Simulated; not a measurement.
# Fe6Ge6Mg, PBE: a self-consistent calculation at fixed positions

Program: an electronic-structure code (development build), plane waves with its own PAW datasets. The cell matches entry 1535623 of the Crystallography Open Database, at 1.047 times its volume per atom.

## Input

Lengths are in Å, energies in eV and positions fractional. Keys for the starting density, mixing and convergence are left out.

```yaml
crystal:
  lattice:
    - [2.572707, 4.456059, 0.0]
    - [-2.572707, 4.456059, 0.0]
    - [0.0, 0.0, 8.1695]
  atoms:
    - { symbol: Fe, position: [0.5, 0.5, 0.2496] }
    - { symbol: Fe, position: [0.5, 0.0, 0.2496] }
    - { symbol: Fe, position: [0.0, 0.5, 0.2496] }
    - { symbol: Fe, position: [0.0, 0.5, 0.7504] }
    - { symbol: Fe, position: [0.5, 0.0, 0.7504] }
    - { symbol: Fe, position: [0.5, 0.5, 0.7504] }
    - { symbol: Ge, position: [0.3333, 0.3334, 0.0] }
    - { symbol: Ge, position: [0.6666, 0.6667, 0.0] }
    - { symbol: Mg, position: [0.0, 0.0, 0.0] }
    - { symbol: Ge, position: [0.0, 0.0, 0.3408] }
    - { symbol: Ge, position: [0.0, 0.0, 0.6592] }
    - { symbol: Ge, position: [0.3333, 0.3334, 0.5] }
    - { symbol: Ge, position: [0.6666, 0.6667, 0.5] }
kpoints:
  mp_grid: { grid: [4, 4, 3], shift: [0.0, 0.0, 0.5] }
magnetization:
  spin_polarized: false
scf:
  occupations: { method: fermi_dirac }
  lower_state_search: "off"
hamiltonian:
  pseudopotentials: { kind: paw }
  xc: pbe
basis:
  ecutwfc: 420
```

## Result

- Free energy: -54576.9668 eV per cell, -4198.2282 eV per atom (its zero depends on the PAW datasets)
- Energy extrapolated to zero smearing: -54576.5771 eV per cell
- Valence electrons: 190
- k-points at the start of the run: 14
- Spin: not polarised

Electrons near each atom are the smooth valence density's integral over a sphere (radii in Å: Fe 1.40, Ge 1.40, Mg 1.40). The spheres may overlap, only waves up to 11 Å⁻¹ are summed, and the values aren't ionic charges.

| Atom | Electrons |
|---|---|
| Fe 1 | 15.94 |
| Fe 2 | 15.94 |
| Fe 3 | 15.94 |
| Fe 4 | 15.94 |
| Fe 5 | 15.94 |
| Fe 6 | 15.94 |
| Ge 7 | 13.15 |
| Ge 8 | 13.15 |
| Mg 9 | 8.85 |
| Ge 10 | 12.99 |
| Ge 11 | 12.99 |
| Ge 12 | 13.06 |
| Ge 13 | 13.06 |

Long-wave Fourier components of the smooth valence density, as its integral over the cell times exp(-iG·r), in electrons:

| h k l | d, Å | Re | Im |
|---|---|---|---|
| 0 0 1 | 8.169 | -4.63 | 0.00 |
| 0 1 0 | 4.456 | -19.0 | 0.01 |
| 1 0 0 | 4.456 | -19.0 | -0.01 |
| 1 1 0 | 4.456 | -19.0 | 0.00 |
| 0 0 2 | 4.085 | -36.0 | 0.00 |
| 0 1 1 | 3.912 | -4.13 | 0.00 |
| 0 1 -1 | 3.912 | -4.13 | 0.00 |
| 1 0 1 | 3.912 | -4.13 | 0.00 |
| 1 0 -1 | 3.912 | -4.13 | 0.00 |
| 1 1 1 | 3.912 | -4.13 | 0.00 |
| 1 1 -1 | 3.912 | -4.13 | 0.00 |
| 0 1 2 | 3.011 | 2.64 | 0.01 |
| 0 1 -2 | 3.011 | 2.64 | 0.01 |
| 1 0 2 | 3.011 | 2.64 | -0.01 |

This state isn't known to be the ground state.
